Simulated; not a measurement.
# O16Ni4Mn8, r2SCAN: a self-consistent calculation at fixed positions

Program: an electronic-structure code (development build), plane waves with its own PAW datasets. The cell is strained, with displaced atoms. It was generated, and needn't be a real material.

## Input

Lengths are in Å, energies in eV and positions fractional. Keys for the starting density, mixing and convergence are left out.

```yaml
crystal:
  lattice:
    - [-4.378614, 0.02761, 4.40046]
    - [4.285167, 0.105796, 4.307014]
    - [0.078186, 8.48389, 0.133406]
  atoms:
    - { symbol: O, position: [0.997266, 0.76105, 0.386157] }
    - { symbol: O, position: [0.494286, 0.267192, 0.883877] }
    - { symbol: O, position: [0.274549, 0.999025, 0.143351] }
    - { symbol: O, position: [0.766882, 0.486823, 0.633483] }
    - { symbol: O, position: [0.267736, 0.499898, 0.114086] }
    - { symbol: O, position: [0.768212, 0.007224, 0.616237] }
    - { symbol: O, position: [0.998935, 0.267355, 0.868593] }
    - { symbol: O, position: [0.502953, 0.76856, 0.369791] }
    - { symbol: O, position: [0.234096, 0.005776, 0.610886] }
    - { symbol: O, position: [0.721095, 0.500838, 0.116924] }
    - { symbol: O, position: [0.997442, 0.728875, 0.864713] }
    - { symbol: O, position: [0.494581, 0.237207, 0.365546] }
    - { symbol: O, position: [0.989135, 0.241555, 0.380703] }
    - { symbol: O, position: [0.510426, 0.736436, 0.881731] }
    - { symbol: O, position: [0.232869, 0.505383, 0.630392] }
    - { symbol: O, position: [0.731263, 0.001182, 0.132621] }
    - { symbol: Ni, position: [0.003845, 0.000766, 0.003158] }
    - { symbol: Ni, position: [0.495534, 0.498886, 0.498675] }
    - { symbol: Ni, position: [0.997695, 0.506225, 0.249167] }
    - { symbol: Ni, position: [0.483458, 0.99686, 0.751157] }
    - { symbol: Mn, position: [0.004003, 0.243058, 0.6301] }
    - { symbol: Mn, position: [0.495385, 0.745394, 0.125028] }
    - { symbol: Mn, position: [0.243587, 0.49387, 0.875312] }
    - { symbol: Mn, position: [0.746258, 0.99283, 0.37174] }
    - { symbol: Mn, position: [0.252224, 0.005229, 0.371578] }
    - { symbol: Mn, position: [0.749999, 0.488873, 0.869955] }
    - { symbol: Mn, position: [0.996674, 0.759967, 0.632163] }
    - { symbol: Mn, position: [0.495454, 0.25665, 0.129362] }
kpoints:
  mp_grid: { grid: [3, 3, 2], shift: [0.0, 0.0, 0.0] }
magnetization:
  spin_polarized: false
scf:
  occupations: { method: fermi_dirac }
  lower_state_search: "off"
hamiltonian:
  pseudopotentials: { kind: paw }
  xc: r2scan
basis:
  ecutwfc: 500
```

## Result

- Free energy: -63694.8285 eV per cell, -2274.8153 eV per atom (its zero depends on the PAW datasets)
- Energy extrapolated to zero smearing: -63693.9409 eV per cell
- Valence electrons: 288
- k-points at the start of the run: 10
- Spin: not polarised

Electrons near each atom are the smooth valence density's integral over a sphere (radii in Å: O 0.95, Ni 1.38, Mn 1.40). The spheres may overlap, only waves up to 11 Å⁻¹ are summed, and the values aren't ionic charges.

| Atom | Electrons |
|---|---|
| O 1 | 5.61 |
| O 2 | 5.62 |
| O 3 | 5.66 |
| O 4 | 5.61 |
| O 5 | 5.65 |
| O 6 | 5.62 |
| O 7 | 5.66 |
| O 8 | 5.64 |
| O 9 | 5.66 |
| O 10 | 5.63 |
| O 11 | 5.64 |
| O 12 | 5.64 |
| O 13 | 5.61 |
| O 14 | 5.62 |
| O 15 | 5.61 |
| O 16 | 5.62 |
| Ni 17 | 17.50 |
| Ni 18 | 17.64 |
| Ni 19 | 17.61 |
| Ni 20 | 17.62 |
| Mn 21 | 14.63 |
| Mn 22 | 14.61 |
| Mn 23 | 14.57 |
| Mn 24 | 14.56 |
| Mn 25 | 14.66 |
| Mn 26 | 14.62 |
| Mn 27 | 14.62 |
| Mn 28 | 14.74 |

Long-wave Fourier components of the smooth valence density, as its integral over the cell times exp(-iG·r), in electrons:

| h k l | d, Å | Re | Im |
|---|---|---|---|
| 0 0 1 | 8.480 | 0.31 | -0.43 |
| 1 0 0 | 6.207 | -0.63 | -2.47 |
| 0 1 0 | 6.073 | -0.14 | -1.26 |
| 1 0 1 | 5.030 | -7.22 | 10.7 |
| 0 1 1 | 5.021 | -8.69 | -8.72 |
| 1 0 -1 | 4.988 | -8.64 | -11.4 |
| 0 1 -1 | 4.857 | -10.8 | 7.62 |
| 1 1 0 | 4.351 | -0.23 | -1.43 |
| 1 -1 0 | 4.331 | 1.76 | -1.80 |
| 0 0 2 | 4.240 | -4.05 | -0.03 |
| 1 1 1 | 3.922 | 2.51 | 0.21 |
| 1 -1 -1 | 3.886 | -0.94 | 0.89 |
| 1 -1 1 | 3.828 | -0.31 | -0.43 |
| 1 1 -1 | 3.823 | -2.10 | -1.10 |

This state isn't known to be the ground state.
